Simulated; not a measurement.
# GaNi2Hf, PBE with spin-orbit coupling: a self-consistent calculation at fixed positions

Program: an electronic-structure code (development build), plane waves with its own PAW datasets. The cell is strained, with displaced atoms. It was generated, and needn't be a real material.

## Input

Lengths are in Å, energies in eV and positions fractional. Keys for the starting density, mixing and convergence are left out.

```yaml
crystal:
  lattice:
    - [0.005682, 3.113771, 3.114878]
    - [3.117489, -0.00254, 3.1231]
    - [3.116555, 3.121059, -0.001606]
  atoms:
    - { symbol: Ga, position: [0.997976, 0.00603, 0.002112] }
    - { symbol: Ni, position: [0.230914, 0.249421, 0.274127], spin: 2, spin_axis: [0.7066, 0.70762, -0.00036] }
    - { symbol: Ni, position: [0.75008, 0.749414, 0.755707], spin: 2, spin_axis: [0.7066, 0.70762, -0.00036] }
    - { symbol: Hf, position: [0.493531, 0.520416, 0.472496] }
kpoints:
  mp_grid: { grid: [5, 5, 5], shift: [0.0, 0.0, 0.0] }
magnetization:
  noncollinear: true
  spin_orbit: true
scf:
  occupations: { method: gaussian, width: 0.1949 }
hamiltonian:
  pseudopotentials: { kind: paw_fr }
  xc: pbe
basis:
  ecutwfc: 420
```

## Result

- Free energy: -31205.1227 eV per cell, -7801.2807 eV per atom (its zero depends on the PAW datasets)
- Energy extrapolated to zero smearing: -31205.0918 eV per cell
- Valence electrons: 75
- k-points at the start of the run: 125
- Spin: spinor wavefunctions, with every site's spin moment under 0.01 μB

Electrons near each atom are the smooth valence density's integral over a sphere (radii in Å: Ga 1.40, Ni 1.38, Hf 1.40). The spheres may overlap, only waves up to 11 Å⁻¹ are summed, and the values aren't ionic charges.

| Atom | Electrons |
|---|---|
| Ga 1 | 12.02 |
| Ni 2 | 17.67 |
| Ni 3 | 17.66 |
| Hf 4 | 24.00 |

Long-wave Fourier components of the smooth valence density, as the integral over the cell of the density times exp(-iG·r), in electrons:

| h k l | d, Å | Re | Im |
|---|---|---|---|
| 0 1 0 | 3.604 | -9.21 | 2.10 |
| 0 0 1 | 3.603 | -10.8 | -3.31 |
| 1 1 1 | 3.600 | -9.36 | -2.03 |
| 1 0 0 | 3.592 | -7.55 | -0.55 |
| 1 1 0 | 3.120 | -0.67 | -3.57 |
| 1 0 1 | 3.119 | -1.10 | 4.74 |
| 0 1 1 | 3.114 | -0.59 | 2.83 |
| 0 1 -1 | 2.209 | 42.8 | -1.97 |
| 1 2 1 | 2.206 | 43.4 | -1.75 |
| 1 1 2 | 2.205 | 42.8 | 0.25 |
| 2 1 1 | 2.202 | 43.3 | 2.15 |
| 1 -1 0 | 2.202 | 43.1 | 3.89 |
| 1 0 -1 | 2.202 | 42.9 | 1.86 |
| 1 2 0 | 1.883 | -5.63 | 1.92 |

This state isn't known to be the ground state.
